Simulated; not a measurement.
# Ru2O4, r2SCAN: a self-consistent calculation at fixed positions

Program: an electronic-structure code (development build), plane waves with its own PAW datasets. The cell is strained, with displaced atoms. It was generated, and needn't be a real material.

## Input

Lengths are in Å, energies in eV and positions fractional. Keys for the starting density, mixing and convergence are left out.

```yaml
crystal:
  lattice:
    - [4.573961, -0.03177, 0.013424]
    - [-0.03177, 4.483392, 0.051477]
    - [0.009254, 0.035487, 3.062092]
  atoms:
    - { symbol: Ru, position: [0.01351, 0.000802, 0.959033] }
    - { symbol: Ru, position: [0.52188, 0.482564, 0.542101] }
    - { symbol: O, position: [0.314775, 0.31574, 0.01006] }
    - { symbol: O, position: [0.199728, 0.777043, 0.549472] }
    - { symbol: O, position: [0.680234, 0.68407, 0.039947] }
    - { symbol: O, position: [0.83148, 0.163712, 0.424114] }
kpoints:
  mp_grid: { grid: [4, 4, 6], shift: [0.5, 0.0, 0.0] }
magnetization:
  spin_polarized: false
scf:
  occupations: { method: fermi_dirac }
  lower_state_search: "off"
hamiltonian:
  pseudopotentials: { kind: paw }
  xc: r2scan
basis:
  ecutwfc: 500
```

## Result

- Free energy: -14051.1913 eV per cell, -2341.8652 eV per atom (its zero depends on the PAW datasets)
- Energy extrapolated to zero smearing: -14051.1388 eV per cell
- Valence electrons: 56
- k-points at the start of the run: 48
- Spin: not polarised

Electrons near each atom are the smooth valence density's integral over a sphere (radii in Å: Ru 1.40, O 0.95). The spheres may overlap, only waves up to 11 Å⁻¹ are summed, and the values aren't ionic charges.

| Atom | Electrons |
|---|---|
| Ru 1 | 16.02 |
| Ru 2 | 15.99 |
| O 3 | 5.81 |
| O 4 | 5.76 |
| O 5 | 5.79 |
| O 6 | 5.81 |

Long-wave Fourier components of the smooth valence density, as the integral over the cell of the density times exp(-iG·r), in electrons:

| h k l | d, Å | Re | Im |
|---|---|---|---|
| 1 0 0 | 4.574 | -0.04 | 0.15 |
| 0 1 0 | 4.482 | -0.56 | -0.71 |
| 1 -1 0 | 3.224 | 22.6 | -1.27 |
| 1 1 0 | 3.179 | 22.7 | -0.48 |
| 0 0 1 | 3.061 | 0.58 | 2.88 |
| 0 1 1 | 2.556 | 8.24 | -0.27 |
| 1 0 1 | 2.551 | 12.7 | -1.41 |
| 1 0 -1 | 2.537 | 6.18 | -1.31 |
| 0 1 -1 | 2.501 | 11.6 | 0.27 |
| 2 0 0 | 2.287 | 4.44 | -2.33 |
| 0 2 0 | 2.241 | 4.08 | -0.49 |
| 1 -1 -1 | 2.234 | 8.86 | -2.20 |
| 1 1 1 | 2.228 | -11.1 | 2.71 |
| 1 -1 1 | 2.207 | 13.5 | 2.29 |

This state isn't known to be the ground state.
